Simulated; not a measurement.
# In2N2, a composed functional: a self-consistent calculation at fixed positions

Program: an electronic-structure code (development build), plane waves with its own PAW datasets. The cell is a known structure type with other elements put in, then strained and with its atoms displaced. It was generated, and needn't be a real material.

## Input

Lengths are in Å, energies in eV and positions fractional. Keys for the starting density, mixing and convergence are left out.

```yaml
crystal:
  lattice:
    - [3.580988, -0.002672, -0.000963]
    - [-1.792808, 3.098242, 0.002494]
    - [-0.00154, 0.003718, 5.701475]
  atoms:
    - { symbol: In, position: [0.314652, 0.667811, 0.989912] }
    - { symbol: In, position: [0.692737, 0.409746, 0.464838] }
    - { symbol: "N", position: [0.286693, 0.654659, 0.403091] }
    - { symbol: "N", position: [0.71723, 0.367608, 0.933206] }
kpoints:
  mp_grid: { grid: [6, 6, 3], shift: [0.5, 0.5, 0.5] }
magnetization:
  spin_polarized: false
scf:
  occupations: { method: fermi_dirac }
  lower_state_search: "off"
hamiltonian:
  pseudopotentials: { kind: paw }
  xc:
    exchange: { pbe: { weight: 1.0, kappa: 0.681, mu: 0.1588 } }
    correlation: pbesol
basis:
  ecutwfc: 420
```

## Result

- Free energy: -11868.8596 eV per cell, -2967.2149 eV per atom (its zero depends on the PAW datasets)
- Energy extrapolated to zero smearing: -11868.8594 eV per cell
- Valence electrons: 36
- k-points at the start of the run: 54
- Spin: not polarised

Electrons near each atom are the smooth valence density's integral over a sphere (radii in Å: In 1.40, N 1.02). The spheres may overlap, only waves up to 11 Å⁻¹ are summed, and the values aren't ionic charges.

| Atom | Electrons |
|---|---|
| In 1 | 11.90 |
| In 2 | 11.85 |
| N 3 | 4.92 |
| N 4 | 4.88 |

Long-wave Fourier components of the smooth valence density, as the integral over the cell of the density times exp(-iG·r), in electrons:

| h k l | d, Å | Re | Im |
|---|---|---|---|
| 0 0 1 | 5.702 | 0.69 | -2.42 |
| 1 -1 0 | 3.102 | -10.8 | -1.64 |
| 1 0 0 | 3.098 | -7.40 | 0.14 |
| 0 1 0 | 3.097 | -14.8 | 2.87 |
| 0 0 2 | 2.851 | 17.0 | 9.58 |
| 1 -1 -1 | 2.726 | -3.29 | 7.27 |
| 1 -1 1 | 2.724 | -2.11 | 8.32 |
| 0 1 1 | 2.723 | 3.06 | 6.53 |
| 1 0 1 | 2.722 | -1.61 | -6.68 |
| 1 0 -1 | 2.722 | 0.91 | -7.71 |
| 0 1 -1 | 2.720 | 0.50 | 4.09 |
| 1 -1 -2 | 2.100 | -6.84 | 2.09 |
| 0 1 2 | 2.099 | -7.75 | -2.95 |
| 1 0 2 | 2.098 | -5.17 | -1.46 |

This state isn't known to be the ground state.
